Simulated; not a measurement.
# Bi4Fe4O12, PBE +U: a self-consistent calculation at fixed positions

Program: an electronic-structure code (development build), plane waves with its own PAW datasets. The cell matches entry 2102911 of the Crystallography Open Database, at 0.989 times its volume per atom.

## Input

Lengths are in Å, energies in eV and positions fractional. Keys for the starting density, mixing and convergence are left out.

```yaml
crystal:
  lattice:
    - [0.0, 3.215499, 9.23905234]
    - [-2.78471001, -1.60775946, 9.23905234]
    - [2.78471001, -1.60775946, 9.23905234]
  atoms:
    - { symbol: Bi, position: [0.0, 0.0, 0.0] }
    - { symbol: Bi, position: [0.5, 0.5, 0.5] }
    - { symbol: Bi, position: [0.25, 0.25, 0.25] }
    - { symbol: Bi, position: [0.75, 0.75, 0.75] }
    - { symbol: Fe, position: [0.11042, 0.11042, 0.11042] }
    - { symbol: Fe, position: [0.61042, 0.61042, 0.61042] }
    - { symbol: Fe, position: [0.36042, 0.36042, 0.36042] }
    - { symbol: Fe, position: [0.86042, 0.86042, 0.86042] }
    - { symbol: O, position: [0.493895, 0.028995, 0.906295] }
    - { symbol: O, position: [0.993895, 0.528995, 0.406295] }
    - { symbol: O, position: [0.406295, 0.993895, 0.528995] }
    - { symbol: O, position: [0.906295, 0.493895, 0.028995] }
    - { symbol: O, position: [0.028995, 0.906295, 0.493895] }
    - { symbol: O, position: [0.528995, 0.406295, 0.993895] }
    - { symbol: O, position: [0.278995, 0.743895, 0.156295] }
    - { symbol: O, position: [0.778995, 0.243895, 0.656295] }
    - { symbol: O, position: [0.243895, 0.656295, 0.778995] }
    - { symbol: O, position: [0.743895, 0.156295, 0.278995] }
    - { symbol: O, position: [0.156295, 0.278995, 0.743895] }
    - { symbol: O, position: [0.656295, 0.778995, 0.243895] }
kpoints:
  mp_grid: { grid: [4, 4, 4], shift: [0.0, 0.0, 0.0] }
magnetization:
  spin_polarized: true
scf:
  occupations: { method: fermi_dirac, width: 0.143 }
hamiltonian:
  pseudopotentials: { kind: paw }
  xc: pbe
  hubbard:
    projectors: all-electron-ortho-atomic
    sites: [{ species: Fe, l: d, u_eff: 4.33 }]
basis:
  ecutwfc: 420
```

## Result

- Free energy: -74304.6400 eV per cell, -3715.2320 eV per atom (its zero depends on the PAW datasets)
- Energy extrapolated to zero smearing: -74304.6392 eV per cell
- Valence electrons: 196
- k-points at the start of the run: 36 (the crystal's symmetry wasn't imposed)
- Spin: collinear
- Total spin moment of the cell: about 0.0 μB

Electrons near each atom are the smooth valence density's integral over a sphere (radii in Å: Bi 1.40, Fe 1.40, O 0.95). The spheres may overlap, only waves up to 11 Å⁻¹ are summed, and the values aren't ionic charges. The spin moments are the program's own, from other spheres that don't overlap.

| Atom | Electrons | Spin moment, μB |
|---|---|---|
| Bi 1 | 12.66 | 0.00 |
| Bi 2 | 12.66 | 0.00 |
| Bi 3 | 12.66 | 0.00 |
| Bi 4 | 12.66 | 0.00 |
| Fe 5 | 15.86 | 3.80 |
| Fe 6 | 15.86 | 3.80 |
| Fe 7 | 15.86 | -3.80 |
| Fe 8 | 15.86 | -3.80 |
| O 9 | 5.70 | 0.05 |
| O 10 | 5.70 | 0.05 |
| O 11 | 5.70 | 0.05 |
| O 12 | 5.70 | 0.05 |
| O 13 | 5.70 | 0.05 |
| O 14 | 5.70 | 0.05 |
| O 15 | 5.70 | -0.05 |
| O 16 | 5.70 | -0.05 |
| O 17 | 5.70 | -0.05 |
| O 18 | 5.70 | -0.05 |
| O 19 | 5.70 | -0.05 |
| O 20 | 5.70 | -0.05 |

Long-wave Fourier components of the smooth valence density, as its integral over the cell times exp(-iG·r), in electrons:

| h k l | d, Å | Re | Im |
|---|---|---|---|
| 1 1 2 | 3.959 | -19.9 | -31.5 |
| 1 2 1 | 3.959 | -19.9 | -31.5 |
| 2 1 1 | 3.959 | -19.9 | -31.5 |
| 2 3 3 | 2.814 | 52.3 | 16.7 |
| 3 2 3 | 2.814 | 52.3 | 16.7 |
| 3 3 2 | 2.814 | 52.3 | 16.7 |
| 0 1 -1 | 2.785 | 52.6 | 0.00 |
| 1 0 -1 | 2.785 | 52.6 | 0.00 |
| 1 -1 0 | 2.785 | 52.6 | 0.00 |
| 1 2 3 | 2.385 | 16.8 | -13.5 |
| 1 3 2 | 2.385 | -16.8 | 13.5 |
| 2 1 3 | 2.385 | -16.8 | 13.5 |
| 2 3 1 | 2.385 | 16.8 | -13.5 |
| 3 1 2 | 2.385 | 16.8 | -13.5 |

This state isn't known to be the ground state.
